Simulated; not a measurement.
# S6Ge2Li2, a composed functional: a self-consistent calculation at fixed positions

Program: an electronic-structure code (development build), plane waves with its own PAW datasets. The cell is a known structure type with other elements put in, at an estimated volume. It was generated, and needn't be a real material.

## Input

Lengths are in Å, energies in eV and positions fractional. Keys for the starting density, mixing and convergence are left out.

```yaml
crystal:
  lattice:
    - [6.065814, 0.0, 0.0]
    - [0.0, 6.065814, 0.0]
    - [0.0, 0.0, 5.334097]
  atoms:
    - { symbol: S, position: [0.0, 0.5, 0.5] }
    - { symbol: S, position: [0.0, 0.0, 0.5] }
    - { symbol: S, position: [0.5, 0.0, 0.5] }
    - { symbol: S, position: [0.5, 0.5, 0.5] }
    - { symbol: S, position: [0.25, 0.25, 0.82043] }
    - { symbol: S, position: [0.75, 0.75, 0.17957] }
    - { symbol: Ge, position: [0.25, 0.25, 0.2665] }
    - { symbol: Ge, position: [0.75, 0.75, 0.7335] }
    - { symbol: Li, position: [0.25, 0.75, 0.0] }
    - { symbol: Li, position: [0.75, 0.25, 0.0] }
kpoints:
  mp_grid: { grid: [3, 3, 4], shift: [0.0, 0.0, 0.0] }
magnetization:
  spin_polarized: false
scf:
  occupations: { method: methfessel_paxton, width: 0.027 }
  lower_state_search: "off"
hamiltonian:
  pseudopotentials: { kind: paw }
  xc: { exchange: { rpw86: 0.85, pbe: 0.15 }, correlation: lyp }
basis:
  ecutwfc: 420
```

## Result

- Free energy: -14543.6559 eV per cell, -1454.3656 eV per atom (its zero depends on the PAW datasets)
- Energy extrapolated to zero smearing: -14543.6563 eV per cell
- Valence electrons: 70
- k-points at the start of the run: 9
- Spin: not polarised

Electrons near each atom are the smooth valence density's integral over a sphere (radii in Å: S 1.32, Ge 1.40, Li 1.40). The spheres may overlap, only waves up to 11 Å⁻¹ are summed, and the values aren't ionic charges.

| Atom | Electrons |
|---|---|
| S 1 | 5.24 |
| S 2 | 5.24 |
| S 3 | 5.24 |
| S 4 | 5.24 |
| S 5 | 5.21 |
| S 6 | 5.21 |
| Ge 7 | 12.95 |
| Ge 8 | 12.95 |
| Li 9 | 2.19 |
| Li 10 | 2.19 |

Long-wave Fourier components of the smooth valence density, as its integral over the cell times exp(-iG·r), in electrons:

| h k l | d, Å | Re | Im |
|---|---|---|---|
| 0 0 1 | 5.334 | -12.5 | 0.00 |
| 1 1 0 | 4.289 | -26.4 | 0.00 |
| 1 -1 0 | 4.289 | 26.4 | 0.00 |
| 0 1 1 | 4.006 | -15.0 | 0.00 |
| 0 1 -1 | 4.006 | 15.0 | 0.00 |
| 1 0 1 | 4.006 | -15.0 | 0.00 |
| 1 0 -1 | 4.006 | 15.0 | 0.00 |
| 1 1 1 | 3.343 | 2.80 | 0.00 |
| 1 1 -1 | 3.343 | 2.80 | 0.00 |
| 1 -1 1 | 3.343 | -2.80 | 0.00 |
| 1 -1 -1 | 3.343 | -2.80 | 0.00 |
| 0 2 0 | 3.033 | -17.3 | 0.00 |
| 2 0 0 | 3.033 | -17.3 | 0.00 |
| 0 0 2 | 2.667 | -8.43 | 0.00 |

This state isn't known to be the ground state.
